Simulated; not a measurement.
# SrS, r2SCAN: a self-consistent calculation at fixed positions

Program: an electronic-structure code (development build), plane waves with its own PAW datasets. The cell is a known structure type with other elements put in, at an estimated volume. It was generated, and needn't be a real material.

## Input

Lengths are in Å, energies in eV and positions fractional. Keys for the starting density, mixing and convergence are left out.

```yaml
crystal:
  lattice:
    - [0.0, 2.996859, 2.996859]
    - [2.996859, 0.0, 2.996859]
    - [2.996859, 2.996859, 0.0]
  atoms:
    - { symbol: Sr, position: [0.0, 0.0, 0.0] }
    - { symbol: S, position: [0.5, 0.5, 0.5] }
kpoints:
  mp_grid: { grid: [5, 5, 5], shift: [0.0, 0.0, 0.0] }
magnetization:
  spin_polarized: false
scf:
  occupations: { method: fermi_dirac }
  lower_state_search: "off"
hamiltonian:
  pseudopotentials: { kind: paw }
  xc: r2scan
basis:
  ecutwfc: 500
```

## Result

- Free energy: -4465.8593 eV per cell, -2232.9296 eV per atom (its zero depends on the PAW datasets)
- Energy extrapolated to zero smearing: -4465.8593 eV per cell
- Valence electrons: 16
- k-points at the start of the run: 10
- Spin: not polarised

Electrons near each atom are the smooth valence density's integral over a sphere (radii in Å: Sr 1.40, S 1.32). The spheres may overlap, only waves up to 11 Å⁻¹ are summed, and the values aren't ionic charges.

| Atom | Electrons |
|---|---|
| Sr 1 | 8.03 |
| S 2 | 5.40 |

Long-wave Fourier components of the smooth valence density, as its integral over the cell times exp(-iG·r), in electrons:

| h k l | d, Å | Re | Im |
|---|---|---|---|
| 0 1 0 | 3.461 | 2.01 | 0.00 |
| 1 0 0 | 3.461 | 2.01 | 0.00 |
| 1 1 1 | 3.461 | 2.01 | 0.00 |
| 0 0 1 | 3.461 | 2.01 | 0.00 |
| 0 1 1 | 2.997 | 7.36 | 0.00 |
| 1 0 1 | 2.997 | 7.36 | 0.00 |
| 1 1 0 | 2.997 | 7.36 | 0.00 |
| 1 2 1 | 2.119 | 3.64 | 0.00 |
| 2 1 1 | 2.119 | 3.64 | 0.00 |
| 0 1 -1 | 2.119 | 3.64 | 0.00 |
| 1 0 -1 | 2.119 | 3.64 | 0.00 |
| 1 1 2 | 2.119 | 3.64 | 0.00 |
| 1 -1 0 | 2.119 | 3.64 | 0.00 |
| 0 1 2 | 1.807 | 1.40 | 0.00 |

This state isn't known to be the ground state.
